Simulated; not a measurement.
# Cu5Dy, a composed functional: a self-consistent calculation at fixed positions

Program: an electronic-structure code (development build), plane waves with its own PAW datasets. The cell is a slab in vacuum. It was generated, and needn't be a real material.

## Input

Lengths are in Å, energies in eV and positions fractional. Keys for the starting density, mixing and convergence are left out.

```yaml
crystal:
  lattice:
    - [4.905866, 0.0, 0.0]
    - [2.565469, -4.275535, 0.0]
    - [0.0, 0.0, 19.90589303]
  atoms:
    - { symbol: Cu, position: [0.161421, 0.760668, 0.43912746] }
    - { symbol: Cu, position: [0.694939, 0.200831, 0.42700923] }
    - { symbol: Cu, position: [0.66938, 0.668807, 0.43840278] }
    - { symbol: Cu, position: [0.813839, 0.863212, 0.53373796] }
    - { symbol: Dy, position: [0.198793, 0.199569, 0.51557729] }
    - { symbol: Cu, position: [0.549361, 0.524809, 0.57299077] }
kpoints:
  mp_grid: { grid: [4, 4, 1], shift: [0.0, 0.0, 0.0] }
magnetization:
  spin_polarized: false
scf:
  occupations: { method: methfessel_paxton, width: 0.0102 }
  lower_state_search: "off"
hamiltonian:
  pseudopotentials: { kind: paw }
  xc: { exchange: { pbe: 0.18, rpbe: 0.82 }, correlation: lyp }
efield:
  axis: 3
  dipole_correction: true
basis:
  ecutwfc: 420
```

## Result

- Free energy: -43749.0470 eV per cell, -7291.5078 eV per atom (its zero depends on the PAW datasets)
- Energy extrapolated to zero smearing: -43749.0470 eV per cell
- Valence electrons: 115
- k-points at the start of the run: 10
- Spin: not polarised

Electrons near each atom are the smooth valence density's integral over a sphere (radii in Å: Cu 1.40, Dy 1.40). The spheres may overlap, only waves up to 11 Å⁻¹ are summed, and the values aren't ionic charges.

| Atom | Electrons |
|---|---|
| Cu 1 | 18.68 |
| Cu 2 | 18.60 |
| Cu 3 | 18.64 |
| Cu 4 | 18.59 |
| Dy 5 | 17.95 |
| Cu 6 | 18.22 |

Long-wave Fourier components of the smooth valence density, as its integral over the cell times exp(-iG·r), in electrons:

| h k l | d, Å | Re | Im |
|---|---|---|---|
| 0 0 1 | 19.906 | -107 | -8.27 |
| 0 0 2 | 9.953 | 84.4 | 14.4 |
| 0 0 3 | 6.635 | -52.7 | -16.9 |
| 0 0 4 | 4.976 | 18.8 | 15.1 |
| 1 1 0 | 4.303 | 14.0 | 1.93 |
| 0 1 0 | 4.276 | -2.64 | 15.6 |
| 1 0 0 | 4.207 | -9.26 | 21.6 |
| 1 1 1 | 4.206 | -7.94 | -6.01 |
| 1 1 -1 | 4.206 | -14.0 | 2.27 |
| 0 1 1 | 4.180 | 3.47 | -18.5 |
| 0 1 -1 | 4.180 | -0.99 | -10.4 |
| 1 0 1 | 4.116 | 10.2 | -21.9 |
| 1 0 -1 | 4.116 | 4.29 | -16.2 |
| 0 0 5 | 3.981 | 11.2 | -9.22 |

This state isn't known to be the ground state.
